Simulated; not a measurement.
# Ba2RhO6H, LDA: a self-consistent calculation at fixed positions

Program: an electronic-structure code (development build), plane waves with its own PAW datasets. The cell is a known structure type with other elements put in, at an estimated volume. It was generated, and needn't be a real material.

## Input

Lengths are in Å, energies in eV and positions fractional. Keys for the starting density, mixing and convergence are left out.

```yaml
crystal:
  lattice:
    - [0.0, 4.049365, 4.049365]
    - [4.049365, 0.0, 4.049365]
    - [4.049365, 4.049365, 0.0]
  atoms:
    - { symbol: Ba, position: [0.25, 0.25, 0.25] }
    - { symbol: Ba, position: [0.75, 0.75, 0.75] }
    - { symbol: Rh, position: [0.0, 0.0, 0.0] }
    - { symbol: O, position: [0.7375, 0.2625, 0.2625] }
    - { symbol: O, position: [0.2625, 0.7375, 0.2625] }
    - { symbol: O, position: [0.2625, 0.7375, 0.7375] }
    - { symbol: O, position: [0.7375, 0.2625, 0.7375] }
    - { symbol: O, position: [0.2625, 0.2625, 0.7375] }
    - { symbol: O, position: [0.7375, 0.7375, 0.2625] }
    - { symbol: H, position: [0.5, 0.5, 0.5] }
kpoints:
  mp_grid: { grid: [4, 4, 4], shift: [0.0, 0.0, 0.0] }
magnetization:
  spin_polarized: false
scf:
  occupations: { method: fermi_dirac }
  lower_state_search: "off"
hamiltonian:
  pseudopotentials: { kind: paw }
  xc: lda
basis:
  ecutwfc: 420
```

## Result

- Free energy: -21180.1320 eV per cell, -2118.0132 eV per atom (its zero depends on the PAW datasets)
- Energy extrapolated to zero smearing: -21179.9717 eV per cell
- Valence electrons: 74
- k-points at the start of the run: 8
- Spin: not polarised

Electrons near each atom are the smooth valence density's integral over a sphere (radii in Å: Ba 1.40, Rh 1.40, O 0.95, H 0.66). The spheres may overlap, only waves up to 11 Å⁻¹ are summed, and the values aren't ionic charges.

| Atom | Electrons |
|---|---|
| Ba 1 | 7.38 |
| Ba 2 | 7.38 |
| Rh 3 | 16.12 |
| O 4 | 5.42 |
| O 5 | 5.42 |
| O 6 | 5.42 |
| O 7 | 5.42 |
| O 8 | 5.42 |
| O 9 | 5.42 |
| H 10 | 0.29 |

Long-wave Fourier components of the smooth valence density, as its integral over the cell times exp(-iG·r), in electrons:

| h k l | d, Å | Re | Im |
|---|---|---|---|
| 0 0 1 | 4.676 | 10.4 | 0.00 |
| 0 1 0 | 4.676 | 10.4 | 0.00 |
| 1 0 0 | 4.676 | 10.4 | 0.00 |
| 1 1 1 | 4.676 | 10.4 | 0.00 |
| 0 1 1 | 4.049 | 13.0 | 0.00 |
| 1 0 1 | 4.049 | 13.0 | 0.00 |
| 1 1 0 | 4.049 | 13.0 | 0.00 |
| 0 1 -1 | 2.863 | 8.32 | 0.00 |
| 1 0 -1 | 2.863 | 8.32 | 0.00 |
| 1 1 2 | 2.863 | 8.32 | 0.00 |
| 1 2 1 | 2.863 | 8.32 | 0.00 |
| 1 -1 0 | 2.863 | 8.32 | 0.00 |
| 2 1 1 | 2.863 | 8.32 | 0.00 |
| 0 1 2 | 2.442 | 8.90 | 0.00 |

This state isn't known to be the ground state.
